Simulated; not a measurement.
# Ti2Rh6, revPBE: a self-consistent calculation at fixed positions

Program: an electronic-structure code (development build), plane waves with its own PAW datasets. The cell is a slab in vacuum. It was generated, and needn't be a real material.

## Input

Lengths are in Å, energies in eV and positions fractional. Keys for the starting density, mixing and convergence are left out.

```yaml
crystal:
  lattice:
    - [3.871604, 0.0, 0.0]
    - [0.00923, 3.76823, 0.0]
    - [0.0, 0.0, 23.18026146]
  atoms:
    - { symbol: Ti, position: [0.921208, 0.967588, 0.45351821] }
    - { symbol: Ti, position: [0.980504, 0.032331, 0.63330871] }
    - { symbol: Rh, position: [0.999581, 0.558649, 0.36735575] }
    - { symbol: Rh, position: [0.013637, 0.543638, 0.54045708] }
    - { symbol: Rh, position: [0.442838, 0.07182, 0.36669129] }
    - { symbol: Rh, position: [0.355302, 0.011547, 0.53950218] }
    - { symbol: Rh, position: [0.479453, 0.50962, 0.44997526] }
    - { symbol: Rh, position: [0.427381, 0.536395, 0.61783885] }
kpoints:
  mp_grid: { grid: [5, 5, 1], shift: [0.5, 0.0, 0.0] }
magnetization:
  spin_polarized: false
scf:
  occupations: { method: gaussian, width: 0.1677 }
  lower_state_search: "off"
hamiltonian:
  pseudopotentials: { kind: paw }
  xc: revpbe
efield:
  axis: 3
  dipole_correction: true
basis:
  ecutwfc: 420
```

## Result

- Free energy: -43452.9909 eV per cell, -5431.6239 eV per atom (its zero depends on the PAW datasets)
- Energy extrapolated to zero smearing: -43452.9201 eV per cell
- Valence electrons: 126
- k-points at the start of the run: 13
- Spin: not polarised

Electrons near each atom are the smooth valence density's integral over a sphere (radii in Å: Ti 1.40, Rh 1.40). The spheres may overlap, only waves up to 11 Å⁻¹ are summed, and the values aren't ionic charges.

| Atom | Electrons |
|---|---|
| Ti 1 | 11.14 |
| Ti 2 | 10.75 |
| Rh 3 | 16.22 |
| Rh 4 | 16.76 |
| Rh 5 | 16.21 |
| Rh 6 | 16.73 |
| Rh 7 | 16.41 |
| Rh 8 | 16.40 |

Long-wave Fourier components of the smooth valence density, as its integral over the cell times exp(-iG·r), in electrons:

| h k l | d, Å | Re | Im |
|---|---|---|---|
| 0 0 1 | 23.180 | -103 | -5.07 |
| 0 0 2 | 11.590 | 48.7 | 5.07 |
| 0 0 3 | 7.727 | 4.46 | 0.69 |
| 0 0 4 | 5.795 | -29.3 | -7.99 |
| 0 0 5 | 4.636 | 21.2 | 11.3 |
| 1 0 0 | 3.872 | -2.33 | -17.7 |
| 0 0 6 | 3.863 | 2.64 | -8.53 |
| 1 0 1 | 3.819 | 5.37 | 15.7 |
| 1 0 -1 | 3.819 | -1.05 | 13.8 |
| 0 1 0 | 3.768 | -8.19 | 5.22 |
| 0 1 1 | 3.719 | 5.95 | -5.54 |
| 0 1 -1 | 3.719 | 8.51 | -4.70 |
| 1 0 2 | 3.672 | -8.04 | -9.39 |
| 1 0 -2 | 3.672 | 5.27 | -5.71 |

This state isn't known to be the ground state.
